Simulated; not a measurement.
# Ta8Be2C6, r2SCAN: a self-consistent calculation at fixed positions

Program: an electronic-structure code (development build), plane waves with its own PAW datasets. The cell is a known structure type with other elements put in, then strained and with its atoms displaced. It was generated, and needn't be a real material.

## Input

Lengths are in Å, energies in eV and positions fractional. Keys for the starting density, mixing and convergence are left out.

```yaml
crystal:
  lattice:
    - [1.629665, 2.751273, 0.092111]
    - [-1.617164, 2.744056, 0.032375]
    - [0.462774, 0.556791, 23.142515]
  atoms:
    - { symbol: Ta, position: [0.350111, 0.322058, 0.05596] }
    - { symbol: Ta, position: [0.657651, 0.688786, 0.554646] }
    - { symbol: Ta, position: [0.313712, 0.339622, 0.445447] }
    - { symbol: Ta, position: [0.65478, 0.670722, 0.943657] }
    - { symbol: Ta, position: [0.99391, 0.987786, 0.157342] }
    - { symbol: Ta, position: [0.967756, 0.037661, 0.65893] }
    - { symbol: Ta, position: [0.01344, 0.985217, 0.34171] }
    - { symbol: Ta, position: [0.01272, 0.984492, 0.843854] }
    - { symbol: Be, position: [0.316679, 0.324125, 0.248449] }
    - { symbol: Be, position: [0.688914, 0.658252, 0.749077] }
    - { symbol: C, position: [0.670589, 0.668502, 0.109787] }
    - { symbol: C, position: [0.31408, 0.335721, 0.609517] }
    - { symbol: C, position: [0.675527, 0.660904, 0.390835] }
    - { symbol: C, position: [0.323721, 0.330247, 0.890243] }
    - { symbol: C, position: [0.993795, 0.012091, 0.998615] }
    - { symbol: C, position: [0.036351, 0.991903, 0.499182] }
kpoints:
  mp_grid: { grid: [6, 6, 1], shift: [0.5, 0.5, 0.5] }
magnetization:
  spin_polarized: false
scf:
  occupations: { method: fermi_dirac }
  lower_state_search: "off"
hamiltonian:
  pseudopotentials: { kind: paw }
  xc: r2scan
basis:
  ecutwfc: 500
```

## Result

- Free energy: -81257.9854 eV per cell, -5078.6241 eV per atom (its zero depends on the PAW datasets)
- Energy extrapolated to zero smearing: -81257.9209 eV per cell
- Valence electrons: 132
- k-points at the start of the run: 18
- Spin: not polarised

Electrons near each atom are the smooth valence density's integral over a sphere (radii in Å: Ta 1.40, Be 1.31, C 1.06). The spheres may overlap, only waves up to 11 Å⁻¹ are summed, and the values aren't ionic charges.

| Atom | Electrons |
|---|---|
| Ta 1 | 11.53 |
| Ta 2 | 11.54 |
| Ta 3 | 11.62 |
| Ta 4 | 11.59 |
| Ta 5 | 11.40 |
| Ta 6 | 11.36 |
| Ta 7 | 11.35 |
| Ta 8 | 11.43 |
| Be 9 | 1.58 |
| Be 10 | 1.58 |
| C 11 | 4.17 |
| C 12 | 4.14 |
| C 13 | 4.14 |
| C 14 | 4.20 |
| C 15 | 4.05 |
| C 16 | 4.12 |

Long-wave Fourier components of the smooth valence density, as its integral over the cell times exp(-iG·r), in electrons:

| h k l | d, Å | Re | Im |
|---|---|---|---|
| 0 0 1 | 23.112 | 0.16 | 0.03 |
| 0 0 2 | 11.556 | 25.1 | 0.20 |
| 0 0 3 | 7.704 | -0.52 | 0.20 |
| 0 0 4 | 5.778 | -24.3 | 0.67 |
| 0 0 5 | 4.622 | -1.96 | -0.02 |
| 0 0 6 | 3.852 | 12.5 | -0.41 |
| 0 0 7 | 3.302 | 0.17 | -0.21 |
| 0 0 8 | 2.889 | -12.8 | 0.25 |
| 1 0 0 | 2.797 | 11.4 | -0.49 |
| 1 0 1 | 2.796 | -4.63 | 0.48 |
| 0 1 0 | 2.790 | 12.3 | 0.45 |
| 0 1 -1 | 2.773 | 1.86 | 0.07 |
| 0 1 1 | 2.767 | -1.23 | 0.26 |
| 1 0 -1 | 2.759 | 2.34 | 0.93 |

This state isn't known to be the ground state.
